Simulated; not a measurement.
# FeSnTi, PBE0: a self-consistent calculation at fixed positions

Program: an electronic-structure code (development build), plane waves with its own PAW datasets. The cell is strained, with displaced atoms. It was generated, and needn't be a real material.

## Input

Lengths are in Å, energies in eV and positions fractional. Keys for the starting density, mixing and convergence are left out.

```yaml
crystal:
  lattice:
    - [-0.140838, 3.007787, 3.188281]
    - [3.393498, -0.138522, 3.185965]
    - [3.385103, 2.997075, -0.130126]
  atoms:
    - { symbol: Fe, position: [0.945005, 0.023114, 0.017635] }
    - { symbol: Sn, position: [0.468097, 0.506289, 0.52081] }
    - { symbol: Ti, position: [0.229866, 0.305383, 0.229549] }
kpoints:
  mp_grid: { grid: [3, 3, 3], shift: [0, 0, 0] }
magnetization:
  spin_polarized: false
scf:
  occupations: { method: fermi_dirac, width: 0.0277 }
hamiltonian:
  pseudopotentials: { kind: paw }
  xc: pbe0
basis:
  ecutwfc: 420
```

## Result

The hybrid ran on the mesh above. Its free energy and density were then corrected to a 5×5×5 mesh, by adding the change that a PBE run showed between the two meshes.

- Free energy: -13002.3534 eV per cell, -4334.1178 eV per atom (its zero depends on the PAW datasets)
- Valence electrons: 42
- k-points at the start of the run: 14
- Spin: not polarised

Electrons near each atom are the smooth valence density's integral over a sphere (radii in Å: Fe 1.40, Sn 1.40, Ti 1.40). The spheres may overlap, only waves up to 11 Å⁻¹ are summed, and the values aren't ionic charges.

| Atom | Electrons |
|---|---|
| Fe 1 | 15.20 |
| Sn 2 | 12.33 |
| Ti 3 | 10.69 |

Long-wave Fourier components of the smooth valence density, as its integral over the cell times exp(-iG·r), in electrons:

| h k l | d, Å | Re | Im |
|---|---|---|---|
| 0 1 0 | 3.815 | 0.01 | -9.38 |
| 1 0 0 | 3.800 | 3.52 | -5.94 |
| 0 0 1 | 3.793 | 4.17 | -8.48 |
| 1 1 1 | 3.595 | 3.86 | 8.88 |
| 0 1 1 | 3.455 | 13.1 | -2.92 |
| 1 1 0 | 3.248 | 12.8 | 5.51 |
| 1 0 1 | 3.067 | 12.4 | 1.41 |
| 1 0 -1 | 2.416 | 20.9 | 6.48 |
| 1 -1 0 | 2.349 | 19.8 | 8.70 |
| 1 2 1 | 2.320 | 20.9 | -3.00 |
| 0 1 -1 | 2.278 | 20.6 | -2.34 |
| 1 1 2 | 2.242 | 20.7 | -0.59 |
| 2 1 1 | 2.185 | 19.3 | 5.36 |
| 1 -1 -1 | 2.091 | 0.36 | 7.67 |

This state isn't known to be the ground state.
